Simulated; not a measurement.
# Pb2I2F2, PBE0: a self-consistent calculation at fixed positions

Program: an electronic-structure code (development build), plane waves with its own PAW datasets. The cell is strained, with displaced atoms. It was generated, and needn't be a real material.

## Input

Lengths are in Å, energies in eV and positions fractional. Keys for the starting density, mixing and convergence are left out.

```yaml
crystal:
  lattice:
    - [4.283608, 0.020426, 0.078979]
    - [0.020426, 4.215629, 0.033607]
    - [0.16402, 0.069793, 8.553646]
  atoms:
    - { symbol: Pb, position: [0.271506, 0.216028, 0.185367] }
    - { symbol: Pb, position: [0.728174, 0.748915, 0.858631] }
    - { symbol: I, position: [0.257187, 0.290209, 0.660226] }
    - { symbol: I, position: [0.740242, 0.774923, 0.344509] }
    - { symbol: F, position: [0.707159, 0.168392, 0.972598] }
    - { symbol: F, position: [0.24, 0.735172, 0.010995] }
kpoints:
  mp_grid: { grid: [3, 3, 1], shift: [0, 0, 0] }
magnetization:
  spin_polarized: false
scf:
  occupations: { method: cold, width: 0.0272 }
hamiltonian:
  pseudopotentials: { kind: paw }
  xc: pbe0
basis:
  ecutwfc: 420
```

## Result

The hybrid ran on the mesh above. Its free energy and density were then corrected to a 4×4×2 mesh, by adding the change that a PBE run showed between the two meshes.

- Free energy: -40466.4752 eV per cell, -6744.4125 eV per atom (its zero depends on the PAW datasets)
- Valence electrons: 76
- k-points at the start of the run: 5
- Spin: not polarised

Electrons near each atom are the smooth valence density's integral over a sphere (radii in Å: Pb 1.40, I 1.40, F 0.96). The spheres may overlap, only waves up to 11 Å⁻¹ are summed, and the values aren't ionic charges.

| Atom | Electrons |
|---|---|
| Pb 1 | 11.74 |
| Pb 2 | 11.91 |
| I 3 | 15.12 |
| I 4 | 15.11 |
| F 5 | 6.79 |
| F 6 | 6.72 |

Long-wave Fourier components of the smooth valence density, as its integral over the cell times exp(-iG·r), in electrons:

| h k l | d, Å | Re | Im |
|---|---|---|---|
| 0 0 1 | 8.548 | 9.14 | -0.72 |
| 1 0 0 | 4.281 | -5.28 | -0.27 |
| 0 0 2 | 4.274 | -7.08 | 3.97 |
| 0 1 0 | 4.215 | 3.21 | 1.23 |
| 1 0 1 | 3.887 | 1.83 | 1.60 |
| 0 1 1 | 3.804 | 9.58 | -2.76 |
| 1 0 -1 | 3.772 | -5.29 | 1.55 |
| 0 1 -1 | 3.757 | -2.34 | 8.06 |
| 1 0 2 | 3.083 | -34.1 | 2.71 |
| 0 1 2 | 3.025 | -27.0 | 8.38 |
| 1 1 0 | 3.017 | -25.3 | 7.04 |
| 1 -1 0 | 2.990 | 23.1 | 4.17 |
| 0 1 -2 | 2.978 | 29.6 | 1.29 |
| 1 0 -2 | 2.970 | 33.6 | 4.54 |

This state isn't known to be the ground state.
